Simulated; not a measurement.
# Nb2N2O6, a composed functional: a self-consistent calculation at fixed positions

Program: an electronic-structure code (development build), plane waves with its own PAW datasets. The cell is a known structure type with other elements put in, at an estimated volume. It was generated, and needn't be a real material.

## Input

Lengths are in Å, energies in eV and positions fractional. Keys for the starting density, mixing and convergence are left out.

```yaml
crystal:
  lattice:
    - [1.945789, -4.365195, 0.0]
    - [0.0, 2.616264, -3.999527]
    - [5.869341, 0.0, 0.0]
  atoms:
    - { symbol: Nb, position: [0.0, 0.0, 0.0] }
    - { symbol: Nb, position: [0.0, 0.5, 0.5] }
    - { symbol: "N", position: [0.5, 0.75, 0.75] }
    - { symbol: "N", position: [0.5, 0.25, 0.25] }
    - { symbol: O, position: [0.986, 0.75, 0.75] }
    - { symbol: O, position: [0.5, 0.236, 0.75] }
    - { symbol: O, position: [0.014, 0.264, 0.75] }
    - { symbol: O, position: [0.014, 0.25, 0.25] }
    - { symbol: O, position: [0.5, 0.764, 0.25] }
    - { symbol: O, position: [0.986, 0.736, 0.25] }
kpoints:
  mp_grid: { grid: [3, 3, 2], shift: [0, 0, 0] }
magnetization:
  spin_polarized: false
scf:
  occupations: { method: cold, width: 0.0258 }
hamiltonian:
  pseudopotentials: { kind: paw }
  xc:
    exchange: pbe
    correlation: pbe
    exx: { coeff: 0.231, omega: 0.28 }
basis:
  ecutwfc: 420
```

## Result

The hybrid ran on the mesh above. Its free energy and density were then corrected to a 5×5×4 mesh, by adding the change that a PBE run showed between the two meshes.

- Free energy: -13262.9361 eV per cell, -1326.2936 eV per atom (its zero depends on the PAW datasets)
- Valence electrons: 72
- k-points at the start of the run: 8
- Spin: not polarised

Electrons near each atom are the smooth valence density's integral over a sphere (radii in Å: Nb 1.40, N 1.02, O 0.95). The spheres may overlap, only waves up to 11 Å⁻¹ are summed, and the values aren't ionic charges.

| Atom | Electrons |
|---|---|
| Nb 1 | 12.78 |
| Nb 2 | 12.78 |
| N 3 | 4.01 |
| N 4 | 4.01 |
| O 5 | 5.83 |
| O 6 | 5.83 |
| O 7 | 5.83 |
| O 8 | 5.83 |
| O 9 | 5.83 |
| O 10 | 5.83 |

Long-wave Fourier components of the smooth valence density, as its integral over the cell times exp(-iG·r), in electrons:

| h k l | d, Å | Re | Im |
|---|---|---|---|
| 0 1 1 | 3.653 | 18.4 | 0.00 |
| 1 -1 1 | 3.653 | 18.4 | 0.00 |
| 1 0 0 | 3.653 | 18.4 | 0.00 |
| 0 1 -1 | 2.833 | 9.32 | 0.00 |
| 1 0 2 | 2.833 | 9.36 | 0.00 |
| 1 -1 -1 | 2.833 | 9.32 | 0.00 |
| 0 0 2 | 2.590 | -17.9 | 0.00 |
| 1 -2 0 | 2.390 | 7.79 | 0.00 |
| 1 1 1 | 2.390 | 7.82 | 0.00 |
| 2 -1 1 | 2.390 | 7.82 | 0.00 |
| 2 -1 2 | 2.170 | -2.40 | 0.00 |
| 1 1 2 | 2.170 | 2.40 | 0.00 |
| 1 -2 1 | 2.170 | 2.40 | 0.00 |
| 1 -2 -1 | 2.170 | -2.40 | 0.00 |

This state isn't known to be the ground state.
